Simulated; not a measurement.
# Si4Se8, a composed functional: a self-consistent calculation at fixed positions

Program: an electronic-structure code (development build), plane waves with its own PAW datasets. The cell is a known structure type with other elements put in, at an estimated volume. It was generated, and needn't be a real material.

## Input

Lengths are in Å, energies in eV and positions fractional. Keys for the starting density, mixing and convergence are left out.

```yaml
crystal:
  lattice:
    - [5.350101, 0.0, 0.0]
    - [0.0, 6.589622, 0.0]
    - [0.0, 0.0, 5.86931]
  atoms:
    - { symbol: Si, position: [0.0, 0.1522, 0.25] }
    - { symbol: Si, position: [0.5, 0.3478, 0.75] }
    - { symbol: Si, position: [0.0, 0.8478, 0.75] }
    - { symbol: Si, position: [0.5, 0.6522, 0.25] }
    - { symbol: Se, position: [0.7336, 0.6245, 0.9186] }
    - { symbol: Se, position: [0.7664, 0.8755, 0.4186] }
    - { symbol: Se, position: [0.2336, 0.8755, 0.0814] }
    - { symbol: Se, position: [0.2664, 0.6245, 0.5814] }
    - { symbol: Se, position: [0.2664, 0.3755, 0.0814] }
    - { symbol: Se, position: [0.2336, 0.1245, 0.5814] }
    - { symbol: Se, position: [0.7664, 0.1245, 0.9186] }
    - { symbol: Se, position: [0.7336, 0.3755, 0.4186] }
kpoints:
  mp_grid: { grid: [4, 3, 3], shift: [0.5, 0.0, 0.0] }
magnetization:
  spin_polarized: false
scf:
  occupations: { method: fermi_dirac }
  lower_state_search: "off"
hamiltonian:
  pseudopotentials: { kind: paw }
  xc: { exchange: { rpw86: 0.88, pbe: 0.12 }, correlation: pbe }
basis:
  ecutwfc: 420
```

## Result

- Free energy: -46568.7383 eV per cell, -3880.7282 eV per atom (its zero depends on the PAW datasets)
- Energy extrapolated to zero smearing: -46568.6862 eV per cell
- Valence electrons: 144
- k-points at the start of the run: 8
- Spin: not polarised

Electrons near each atom are the smooth valence density's integral over a sphere (radii in Å: Si 1.40, Se 1.40). The spheres may overlap, only waves up to 11 Å⁻¹ are summed, and the values aren't ionic charges.

| Atom | Electrons |
|---|---|
| Si 1 | 4.01 |
| Si 2 | 4.01 |
| Si 3 | 4.01 |
| Si 4 | 4.01 |
| Se 5 | 15.35 |
| Se 6 | 15.35 |
| Se 7 | 15.35 |
| Se 8 | 15.35 |
| Se 9 | 15.35 |
| Se 10 | 15.35 |
| Se 11 | 15.35 |
| Se 12 | 15.35 |

Long-wave Fourier components of the smooth valence density, as its integral over the cell times exp(-iG·r), in electrons:

| h k l | d, Å | Re | Im |
|---|---|---|---|
| 1 1 0 | 4.154 | 11.9 | 0.00 |
| 1 -1 0 | 4.154 | 11.9 | 0.00 |
| 1 1 1 | 3.390 | -1.04 | 0.00 |
| 1 1 -1 | 3.390 | 1.04 | 0.00 |
| 1 -1 1 | 3.390 | 1.04 | 0.00 |
| 1 -1 -1 | 3.390 | -1.04 | 0.00 |
| 0 2 0 | 3.295 | -1.04 | 0.00 |
| 0 0 2 | 2.935 | 41.0 | 0.00 |
| 0 2 1 | 2.873 | 37.9 | 0.00 |
| 0 2 -1 | 2.873 | -37.9 | 0.00 |
| 2 0 0 | 2.675 | -75.9 | 0.00 |
| 1 0 2 | 2.573 | -66.6 | 0.00 |
| 1 0 -2 | 2.573 | 66.6 | 0.00 |
| 1 2 1 | 2.531 | 67.2 | 0.00 |

This state isn't known to be the ground state.
